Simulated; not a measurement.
# In4Pr2Au2, PBE: a self-consistent calculation at fixed positions

Program: an electronic-structure code (development build), plane waves with its own PAW datasets. The cell is a known structure type with other elements put in, then strained and with its atoms displaced. It was generated, and needn't be a real material.

## Input

Lengths are in Å, energies in eV and positions fractional. Keys for the starting density, mixing and convergence are left out.

```yaml
crystal:
  lattice:
    - [4.505289, 0.002006, -0.062016]
    - [0.002006, 4.474398, 0.060236]
    - [-0.136035, 0.132132, 10.214674]
  atoms:
    - { symbol: In, position: [0.756215, 0.229121, 0.486081] }
    - { symbol: In, position: [0.200378, 0.750378, 0.506491] }
    - { symbol: In, position: [0.252745, 0.265853, 0.659614] }
    - { symbol: In, position: [0.709972, 0.727885, 0.343435] }
    - { symbol: Pr, position: [0.235341, 0.228478, 0.260634] }
    - { symbol: Pr, position: [0.736869, 0.715505, 0.73702] }
    - { symbol: Au, position: [0.75779, 0.251106, 0.004547] }
    - { symbol: Au, position: [0.23976, 0.751154, 0.993342] }
kpoints:
  mp_grid: { grid: [4, 4, 2], shift: [0.0, 0.5, 0.5] }
magnetization:
  spin_polarized: false
scf:
  occupations: { method: fermi_dirac }
  lower_state_search: "off"
hamiltonian:
  pseudopotentials: { kind: paw }
  xc: pbe
basis:
  ecutwfc: 420
```

## Result

- Free energy: -62558.3676 eV per cell, -7819.7960 eV per atom (its zero depends on the PAW datasets)
- Energy extrapolated to zero smearing: -62557.8515 eV per cell
- Valence electrons: 116
- k-points at the start of the run: 16
- Spin: not polarised

Electrons near each atom are the smooth valence density's integral over a sphere (radii in Å: In 1.40, Pr 1.40, Au 1.40). The spheres may overlap, only waves up to 11 Å⁻¹ are summed, and the values aren't ionic charges.

| Atom | Electrons |
|---|---|
| In 1 | 11.78 |
| In 2 | 11.78 |
| In 3 | 11.70 |
| In 4 | 11.75 |
| Pr 5 | 10.40 |
| Pr 6 | 10.40 |
| Au 7 | 17.65 |
| Au 8 | 17.65 |

Long-wave Fourier components of the smooth valence density, as its integral over the cell times exp(-iG·r), in electrons:

| h k l | d, Å | Re | Im |
|---|---|---|---|
| 0 0 1 | 10.209 | -3.30 | -0.21 |
| 0 0 2 | 5.105 | 25.8 | 1.28 |
| 1 0 0 | 4.504 | 2.56 | 0.18 |
| 0 1 0 | 4.473 | -1.72 | -0.08 |
| 1 0 -1 | 4.163 | -2.34 | -1.08 |
| 0 1 1 | 4.138 | -1.95 | -2.96 |
| 1 0 1 | 4.080 | 2.00 | 0.07 |
| 0 1 -1 | 4.058 | 1.92 | 2.22 |
| 1 0 -2 | 3.424 | 18.5 | 2.50 |
| 0 1 2 | 3.409 | -10.4 | 0.87 |
| 0 0 3 | 3.403 | 29.3 | -1.04 |
| 1 0 2 | 3.333 | -7.92 | -0.96 |
| 0 1 -2 | 3.321 | 15.0 | 0.28 |
| 1 1 0 | 3.176 | 13.2 | -2.07 |

This state isn't known to be the ground state.
